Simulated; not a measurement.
# CdNi3N, PBE: a self-consistent calculation at fixed positions

Program: an electronic-structure code (development build), plane waves with its own PAW datasets. The cell is strained, with displaced atoms. It was generated, and needn't be a real material.

## Input

Lengths are in Å, energies in eV and positions fractional. Keys for the starting density, mixing and convergence are left out.

```yaml
crystal:
  lattice:
    - [3.928742, -0.002292, 0.000177]
    - [-0.002292, 3.924721, -0.002283]
    - [0.000177, -0.002283, 3.92575]
  atoms:
    - { symbol: Cd, position: [0.006554, 0.999364, 0.998978] }
    - { symbol: Ni, position: [0.00846, 0.50098, 0.500063] }
    - { symbol: Ni, position: [0.496618, 0.985272, 0.510288] }
    - { symbol: Ni, position: [0.498262, 0.504538, 0.010746] }
    - { symbol: "N", position: [0.49777, 0.499945, 0.494967] }
kpoints:
  mp_grid: { grid: [5, 5, 5], shift: [0.0, 0.0, 0.5] }
magnetization:
  spin_polarized: false
scf:
  occupations: { method: fermi_dirac, width: 0.1092 }
  lower_state_search: "off"
hamiltonian:
  pseudopotentials: { kind: paw }
  xc: pbe
basis:
  ecutwfc: 420
```

## Result

- Free energy: -26157.8424 eV per cell, -5231.5685 eV per atom (its zero depends on the PAW datasets)
- Energy extrapolated to zero smearing: -26157.7705 eV per cell
- Valence electrons: 79
- k-points at the start of the run: 63
- Spin: not polarised

Electrons near each atom are the smooth valence density's integral over a sphere (radii in Å: Cd 1.40, Ni 1.38, N 1.02). The spheres may overlap, only waves up to 11 Å⁻¹ are summed, and the values aren't ionic charges.

| Atom | Electrons |
|---|---|
| Cd 1 | 18.86 |
| Ni 2 | 17.87 |
| Ni 3 | 17.89 |
| Ni 4 | 17.89 |
| N 5 | 4.96 |

Long-wave Fourier components of the smooth valence density, as its integral over the cell times exp(-iG·r), in electrons:

| h k l | d, Å | Re | Im |
|---|---|---|---|
| 1 0 0 | 3.929 | -3.43 | -2.00 |
| 0 0 1 | 3.926 | -3.40 | -0.06 |
| 0 1 0 | 3.925 | -3.46 | 1.99 |
| 1 -1 0 | 2.778 | 2.71 | 1.54 |
| 0 1 -1 | 2.777 | 2.86 | -2.78 |
| 1 0 1 | 2.777 | 2.70 | 0.58 |
| 1 0 -1 | 2.777 | 2.68 | 0.12 |
| 1 1 0 | 2.775 | 2.78 | -1.37 |
| 0 1 1 | 2.774 | 2.74 | 1.05 |
| 1 -1 1 | 2.269 | 42.6 | -2.97 |
| 1 -1 -1 | 2.267 | 42.6 | 0.12 |
| 1 1 -1 | 2.267 | 42.5 | 1.53 |
| 1 1 1 | 2.265 | 42.6 | -1.55 |
| 2 0 0 | 1.964 | 41.9 | -1.13 |

This state isn't known to be the ground state.
